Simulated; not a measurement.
# Eu2Dy4, r2SCAN: a self-consistent calculation at fixed positions

Program: an electronic-structure code (development build), plane waves with its own PAW datasets. The cell is a known structure type with other elements put in, at an estimated volume. It was generated, and needn't be a real material.

## Input

Lengths are in Å, energies in eV and positions fractional. Keys for the starting density, mixing and convergence are left out.

```yaml
crystal:
  lattice:
    - [0.0, 4.349027, 4.349027]
    - [4.349027, 0.0, 4.349027]
    - [4.349027, 4.349027, 0.0]
  atoms:
    - { symbol: Eu, position: [0.0, 0.0, 0.0] }
    - { symbol: Eu, position: [0.25, 0.25, 0.25] }
    - { symbol: Dy, position: [0.625, 0.625, 0.625] }
    - { symbol: Dy, position: [0.125, 0.625, 0.625] }
    - { symbol: Dy, position: [0.625, 0.625, 0.125] }
    - { symbol: Dy, position: [0.625, 0.125, 0.625] }
kpoints:
  mp_grid: { grid: [4, 4, 4], shift: [0.0, 0.0, 0.0] }
magnetization:
  spin_polarized: false
scf:
  occupations: { method: fermi_dirac }
  lower_state_search: standard
hamiltonian:
  pseudopotentials: { kind: paw }
  xc: r2scan
basis:
  ecutwfc: 500
```

## Result

- Free energy: -59997.0061 eV per cell, -9999.5010 eV per atom (its zero depends on the PAW datasets)
- Energy extrapolated to zero smearing: -59996.4260 eV per cell
- Valence electrons: 114
- k-points at the start of the run: 36 (the crystal's symmetry wasn't imposed)
- Spin: not polarised

Electrons near each atom are the smooth valence density's integral over a sphere (radii in Å: Eu 1.40, Dy 1.40). The spheres may overlap, only waves up to 11 Å⁻¹ are summed, and the values aren't ionic charges.

| Atom | Electrons |
|---|---|
| Eu 1 | 14.76 |
| Eu 2 | 14.76 |
| Dy 3 | 18.13 |
| Dy 4 | 18.13 |
| Dy 5 | 18.12 |
| Dy 6 | 18.13 |

Long-wave Fourier components of the smooth valence density, as its integral over the cell times exp(-iG·r), in electrons:

| h k l | d, Å | Re | Im |
|---|---|---|---|
| 0 0 1 | 5.022 | -9.99 | 9.99 |
| 0 1 0 | 5.022 | -9.98 | 9.98 |
| 1 0 0 | 5.022 | -9.99 | 9.99 |
| 1 1 1 | 5.022 | -9.98 | -9.98 |
| 0 1 -1 | 3.075 | 19.7 | 0.00 |
| 1 0 -1 | 3.075 | 19.8 | 0.00 |
| 1 1 2 | 3.075 | 19.7 | 0.00 |
| 1 2 1 | 3.075 | 19.7 | 0.00 |
| 1 -1 0 | 3.075 | 19.7 | 0.00 |
| 2 1 1 | 3.075 | 19.8 | 0.00 |
| 0 1 2 | 2.623 | 24.4 | 24.4 |
| 0 2 1 | 2.623 | 24.4 | 24.4 |
| 1 0 2 | 2.623 | 24.4 | 24.4 |
| 1 1 -1 | 2.623 | 24.4 | -24.4 |

This state isn't known to be the ground state.
